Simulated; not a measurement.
# Cd2Pr2, r2SCAN: a self-consistent calculation at fixed positions

Program: an electronic-structure code (development build), plane waves with its own PAW datasets. The cell matches entry 1524969 of the Crystallography Open Database, at 1.033 times its volume per atom.

## Input

Lengths are in Å, energies in eV and positions fractional. Keys for the starting density, mixing and convergence are left out.

```yaml
crystal:
  lattice:
    - [3.81120279, 3.81120279, 0.0]
    - [3.81120279, -3.81120279, 0.0]
    - [0.0, 0.0, 3.94262358]
  atoms:
    - { symbol: Cd, position: [0.0, 0.0, 0.0], spin: 0.0 }
    - { symbol: Cd, position: [0.5, 0.5, 0.0], spin: 0.0 }
    - { symbol: Pr, position: [0.0, 0.5, 0.5], spin: 2.0 }
    - { symbol: Pr, position: [0.5, 0.0, 0.5], spin: -2.0 }
  symmetry: { detect: false, time_reversal: true }
kpoints:
  mp_grid: { grid: [4, 4, 5], shift: [0.0, 0.0, 0.5] }
magnetization:
  spin_polarized: true
scf:
  occupations: { method: fermi_dirac }
  lower_state_search: "off"
hamiltonian:
  pseudopotentials: { kind: paw }
  xc: r2scan
basis:
  ecutwfc: 500
```

## Result

- Free energy: -30435.3427 eV per cell, -7608.8357 eV per atom (its zero depends on the PAW datasets)
- Energy extrapolated to zero smearing: -30435.1908 eV per cell
- Valence electrons: 66
- k-points at the start of the run: 42
- Spin: collinear
- Total spin moment of the cell: about 0.0 μB

Electrons near each atom are the smooth valence density's integral over a sphere (radii in Å: Cd 1.40, Pr 1.40). The spheres may overlap, only waves up to 11 Å⁻¹ are summed, and the values aren't ionic charges. The spin moments are the program's own, from other spheres that don't overlap.

| Atom | Electrons | Spin moment, μB |
|---|---|---|
| Cd 1 | 18.83 | 0.00 |
| Cd 2 | 18.83 | 0.00 |
| Pr 3 | 10.45 | 2.51 |
| Pr 4 | 10.45 | -2.51 |

Long-wave Fourier components of the smooth valence density, as the integral over the cell of the density times exp(-iG·r), in electrons:

| h k l | d, Å | Re | Im |
|---|---|---|---|
| 0 0 1 | 3.943 | 16.1 | 0.00 |
| 1 1 0 | 3.811 | 16.1 | 0.00 |
| 1 -1 0 | 3.811 | 16.1 | 0.00 |
| 1 1 1 | 2.740 | 35.0 | 0.00 |
| 1 1 -1 | 2.740 | 35.0 | 0.00 |
| 1 -1 1 | 2.740 | 35.0 | 0.00 |
| 1 -1 -1 | 2.740 | 35.0 | 0.00 |
| 0 2 0 | 2.695 | 34.5 | 0.00 |
| 2 0 0 | 2.695 | 34.5 | 0.00 |
| 0 2 1 | 2.225 | 13.8 | 0.00 |
| 0 2 -1 | 2.225 | 13.8 | 0.00 |
| 2 0 1 | 2.225 | 13.8 | 0.00 |
| 2 0 -1 | 2.225 | 13.8 | 0.00 |
| 0 0 2 | 1.971 | 22.9 | 0.00 |

This state isn't known to be the ground state. An open f shell has many self-consistent states, and a run often ends in a higher one.
